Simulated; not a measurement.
# Si2DyAl2, r2SCAN: a self-consistent calculation at fixed positions

Program: an electronic-structure code (development build), plane waves with its own PAW datasets. The cell is strained, with displaced atoms. It was generated, and needn't be a real material.

## Input

Lengths are in Å, energies in eV and positions fractional. Keys for the starting density, mixing and convergence are left out.

```yaml
crystal:
  lattice:
    - [4.019192, -0.022519, -0.044107]
    - [-2.029098, 3.635108, 0.025539]
    - [-0.069232, 0.006319, 6.583911]
  atoms:
    - { symbol: Si, position: [0.304608, 0.652762, 0.27212] }
    - { symbol: Si, position: [0.662318, 0.351169, 0.72277] }
    - { symbol: Dy, position: [0.010003, 0.9765, 0.02008], spin: 5.0 }
    - { symbol: Al, position: [0.352995, 0.667744, 0.615588] }
    - { symbol: Al, position: [0.642333, 0.315695, 0.378086] }
kpoints:
  mp_grid: { grid: [5, 5, 3], shift: [0.5, 0.5, 0.0] }
magnetization:
  spin_polarized: true
scf:
  occupations: { method: cold, width: 0.0337 }
hamiltonian:
  pseudopotentials: { kind: paw }
  xc: r2scan
basis:
  ecutwfc: 500
```

## Result

- Free energy: -12978.3645 eV per cell, -2595.6729 eV per atom (its zero depends on the PAW datasets)
- Energy extrapolated to zero smearing: -12978.3642 eV per cell
- Valence electrons: 34
- k-points at the start of the run: 38
- Spin: collinear
- Total spin moment of the cell: about 4.6 μB

Electrons near each atom are the smooth valence density's integral over a sphere (radii in Å: Si 1.40, Dy 1.40, Al 1.40). The spheres may overlap, only waves up to 11 Å⁻¹ are summed, and the values aren't ionic charges. The spin moments are the program's own, from other spheres that don't overlap.

| Atom | Electrons | Spin moment, μB |
|---|---|---|
| Si 1 | 3.79 | -0.01 |
| Si 2 | 3.70 | -0.01 |
| Dy 3 | 17.82 | 4.65 |
| Al 4 | 2.44 | -0.01 |
| Al 5 | 2.45 | -0.01 |

Long-wave Fourier components of the smooth valence density, as its integral over the cell times exp(-iG·r), in electrons:

| h k l | d, Å | Re | Im |
|---|---|---|---|
| 0 0 1 | 6.583 | 13.5 | -2.31 |
| 0 1 0 | 3.624 | 11.1 | 2.08 |
| 1 -1 0 | 3.531 | 11.3 | -3.12 |
| 1 0 0 | 3.498 | 11.4 | -1.06 |
| 0 0 2 | 3.291 | 10.3 | -3.47 |
| 0 1 1 | 3.177 | 15.2 | 0.25 |
| 0 1 -1 | 3.172 | 11.9 | 3.66 |
| 1 -1 -1 | 3.137 | 12.0 | -1.39 |
| 1 0 -1 | 3.112 | 15.3 | 1.04 |
| 1 -1 1 | 3.086 | 14.1 | -3.90 |
| 1 0 1 | 3.066 | 11.6 | -2.62 |
| 0 1 2 | 2.438 | 10.9 | -1.11 |
| 0 1 -2 | 2.434 | 10.5 | 4.09 |
| 1 -1 -2 | 2.432 | 11.2 | 0.55 |

This state isn't known to be the ground state. An open f shell has many self-consistent states, and a run often ends in a higher one.
